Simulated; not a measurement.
# Cu4Cl4O8, PBE: a self-consistent calculation at fixed positions

Program: an electronic-structure code (development build), plane waves with its own PAW datasets. The cell is a known structure type with other elements put in, at an estimated volume. It was generated, and needn't be a real material.

## Input

Lengths are in Å, energies in eV and positions fractional. Keys for the starting density, mixing and convergence are left out.

```yaml
crystal:
  lattice:
    - [6.80769252, 0.0, 0.0]
    - [-1.70192313, 2.94781977, 0.0]
    - [0.0, 0.0, 12.07427156]
  atoms:
    - { symbol: Cu, position: [0.16665, 0.6667, 0.25] }
    - { symbol: Cu, position: [0.66665, 0.6667, 0.25] }
    - { symbol: Cu, position: [0.3333, 0.3333, 0.75] }
    - { symbol: Cu, position: [0.8333, 0.3333, 0.75] }
    - { symbol: Cl, position: [0.0, 0.0, 0.0] }
    - { symbol: Cl, position: [0.5, 0.0, 0.0] }
    - { symbol: Cl, position: [0.0, 0.0, 0.5] }
    - { symbol: Cl, position: [0.5, 0.0, 0.5] }
    - { symbol: O, position: [0.16665, 0.6667, 0.08941] }
    - { symbol: O, position: [0.66665, 0.6667, 0.08941] }
    - { symbol: O, position: [0.3333, 0.3333, 0.58941] }
    - { symbol: O, position: [0.8333, 0.3333, 0.58941] }
    - { symbol: O, position: [0.16665, 0.6667, 0.41059] }
    - { symbol: O, position: [0.66665, 0.6667, 0.41059] }
    - { symbol: O, position: [0.33335, 0.3334, 0.91059] }
    - { symbol: O, position: [0.83335, 0.3334, 0.91059] }
kpoints:
  mp_grid: { grid: [3, 6, 2], shift: [0.0, 0.0, 0.0] }
magnetization:
  spin_polarized: true
scf:
  occupations: { method: fermi_dirac, width: 0.124 }
hamiltonian:
  pseudopotentials: { kind: paw }
  xc: pbe
basis:
  ecutwfc: 420
```

## Result

- Free energy: -35326.7453 eV per cell, -2207.9216 eV per atom (its zero depends on the PAW datasets)
- Energy extrapolated to zero smearing: -35326.4752 eV per cell
- Valence electrons: 152
- k-points at the start of the run: 20
- Spin: collinear, with every site's spin moment under 0.01 μB

Electrons near each atom are the smooth valence density's integral over a sphere (radii in Å: Cu 1.40, Cl 1.28, O 0.95). The spheres may overlap, only waves up to 11 Å⁻¹ are summed, and the values aren't ionic charges.

| Atom | Electrons |
|---|---|
| Cu 1 | 18.42 |
| Cu 2 | 18.42 |
| Cu 3 | 18.42 |
| Cu 4 | 18.42 |
| Cl 5 | 5.90 |
| Cl 6 | 5.90 |
| Cl 7 | 5.90 |
| Cl 8 | 5.90 |
| O 9 | 5.40 |
| O 10 | 5.40 |
| O 11 | 5.40 |
| O 12 | 5.40 |
| O 13 | 5.40 |
| O 14 | 5.40 |
| O 15 | 5.40 |
| O 16 | 5.40 |

Long-wave Fourier components of the smooth valence density, as its integral over the cell times exp(-iG·r), in electrons:

| h k l | d, Å | Re | Im |
|---|---|---|---|
| 0 0 2 | 6.037 | -27.8 | 0.00 |
| 0 0 4 | 3.019 | 49.2 | 0.00 |
| 0 1 0 | 2.948 | -33.0 | 0.00 |
| 2 0 0 | 2.948 | -33.0 | -0.01 |
| 2 -1 0 | 2.948 | -33.0 | -0.01 |
| 0 1 1 | 2.864 | 64.7 | 0.00 |
| 0 1 -1 | 2.864 | -64.7 | 0.00 |
| 2 0 1 | 2.864 | -64.7 | -0.02 |
| 2 0 -1 | 2.864 | 64.7 | 0.02 |
| 2 -1 1 | 2.864 | 64.7 | 0.02 |
| 2 -1 -1 | 2.864 | -64.7 | -0.02 |
| 0 1 2 | 2.649 | 31.3 | 0.00 |
| 0 1 -2 | 2.649 | 31.3 | 0.00 |
| 2 0 2 | 2.649 | 31.3 | 0.01 |

This state isn't known to be the ground state.
